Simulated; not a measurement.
# ZrCl, PBE: a self-consistent calculation at fixed positions

Program: an electronic-structure code (development build), plane waves with its own PAW datasets. The cell is a known structure type with other elements put in, at an estimated volume. It was generated, and needn't be a real material.

## Input

Lengths are in Å, energies in eV and positions fractional. Keys for the starting density, mixing and convergence are left out.

```yaml
crystal:
  lattice:
    - [0.0, 2.820356, 2.820356]
    - [2.820356, 0.0, 2.820356]
    - [2.820356, 2.820356, 0.0]
  atoms:
    - { symbol: Zr, position: [0.0, 0.0, 0.0] }
    - { symbol: Cl, position: [0.5, 0.5, 0.5] }
kpoints:
  mp_grid: { grid: [6, 6, 6], shift: [0.0, 0.0, 0.0] }
magnetization:
  spin_polarized: false
scf:
  occupations: { method: gaussian, width: 0.1002 }
  lower_state_search: "off"
hamiltonian:
  pseudopotentials: { kind: paw }
  xc: pbe
basis:
  ecutwfc: 420
```

## Result

- Free energy: -5263.5574 eV per cell, -2631.7787 eV per atom (its zero depends on the PAW datasets)
- Energy extrapolated to zero smearing: -5263.5525 eV per cell
- Valence electrons: 19
- k-points at the start of the run: 16
- Spin: not polarised

Electrons near each atom are the smooth valence density's integral over a sphere (radii in Å: Zr 1.40, Cl 1.28). The spheres may overlap, only waves up to 11 Å⁻¹ are summed, and the values aren't ionic charges.

| Atom | Electrons |
|---|---|
| Zr 1 | 9.89 |
| Cl 2 | 6.29 |

Long-wave Fourier components of the smooth valence density, as its integral over the cell times exp(-iG·r), in electrons:

| h k l | d, Å | Re | Im |
|---|---|---|---|
| 0 0 1 | 3.257 | 2.62 | 0.00 |
| 0 1 0 | 3.257 | 2.62 | 0.00 |
| 1 0 0 | 3.257 | 2.62 | 0.00 |
| 1 1 1 | 3.257 | 2.62 | 0.00 |
| 0 1 1 | 2.820 | 8.55 | 0.00 |
| 1 0 1 | 2.820 | 8.55 | 0.00 |
| 1 1 0 | 2.820 | 8.55 | 0.00 |
| 0 1 -1 | 1.994 | 4.60 | 0.00 |
| 1 0 -1 | 1.994 | 4.60 | 0.00 |
| 1 1 2 | 1.994 | 4.60 | 0.00 |
| 1 2 1 | 1.994 | 4.60 | 0.00 |
| 1 -1 0 | 1.994 | 4.60 | 0.00 |
| 2 1 1 | 1.994 | 4.60 | 0.00 |
| 0 1 2 | 1.701 | 1.50 | 0.00 |

This state isn't known to be the ground state.
